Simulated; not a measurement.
# ErZn5, a composed functional: a self-consistent calculation at fixed positions

Program: an electronic-structure code (development build), plane waves with its own PAW datasets. The cell is strained, with displaced atoms. It was generated, and needn't be a real material.

## Input

Lengths are in Å, energies in eV and positions fractional. Keys for the starting density, mixing and convergence are left out.

```yaml
crystal:
  lattice:
    - [2.789731, 4.847391, 0.00871]
    - [-2.783573, 4.843836, -0.005804]
    - [0.011274, 0.001303, 4.345252]
  atoms:
    - { symbol: Er, position: [0.003985, 0.980073, 0.993929] }
    - { symbol: Zn, position: [0.299219, 0.337874, 0.998436] }
    - { symbol: Zn, position: [0.708162, 0.610324, 0.984807] }
    - { symbol: Zn, position: [0.532113, 0.469548, 0.477573] }
    - { symbol: Zn, position: [0.479034, 0.996684, 0.499388] }
    - { symbol: Zn, position: [0.97264, 0.508232, 0.47187] }
kpoints:
  mp_grid: { grid: [4, 4, 4], shift: [0.0, 0.5, 0.5] }
magnetization:
  spin_polarized: false
scf:
  occupations: { method: fermi_dirac, width: 0.0159 }
  lower_state_search: "off"
hamiltonian:
  pseudopotentials: { kind: paw }
  xc: { exchange: { slater: 0.58, rpbe: 0.42 }, correlation: pbe }
basis:
  ecutwfc: 420
```

## Result

- Free energy: -28214.6704 eV per cell, -4702.4451 eV per atom (its zero depends on the PAW datasets)
- Energy extrapolated to zero smearing: -28214.6484 eV per cell
- Valence electrons: 82
- k-points at the start of the run: 32
- Spin: not polarised

Electrons near each atom are the smooth valence density's integral over a sphere (radii in Å: Er 1.40, Zn 1.40). The spheres may overlap, only waves up to 11 Å⁻¹ are summed, and the values aren't ionic charges.

| Atom | Electrons |
|---|---|
| Er 1 | 19.88 |
| Zn 2 | 11.19 |
| Zn 3 | 11.28 |
| Zn 4 | 11.18 |
| Zn 5 | 11.10 |
| Zn 6 | 11.31 |

Long-wave Fourier components of the smooth valence density, as its integral over the cell times exp(-iG·r), in electrons:

| h k l | d, Å | Re | Im |
|---|---|---|---|
| 1 1 0 | 4.846 | -2.93 | -2.63 |
| 1 0 0 | 4.834 | 2.30 | 2.15 |
| 0 1 0 | 4.829 | -5.26 | -1.12 |
| 0 0 1 | 4.345 | 7.76 | -1.48 |
| 1 0 1 | 3.239 | 18.7 | -2.33 |
| 0 1 -1 | 3.237 | 12.8 | -1.59 |
| 1 1 1 | 3.236 | 14.7 | 3.20 |
| 1 1 -1 | 3.234 | 13.9 | 2.19 |
| 1 0 -1 | 3.224 | 19.1 | -2.42 |
| 0 1 1 | 3.223 | 11.4 | 3.62 |
| 2 1 0 | 2.796 | 21.3 | 4.48 |
| 1 2 0 | 2.793 | 20.8 | 5.55 |
| 1 -1 0 | 2.787 | 19.6 | -10.6 |
| 2 2 0 | 2.423 | 27.7 | 4.57 |

This state isn't known to be the ground state.
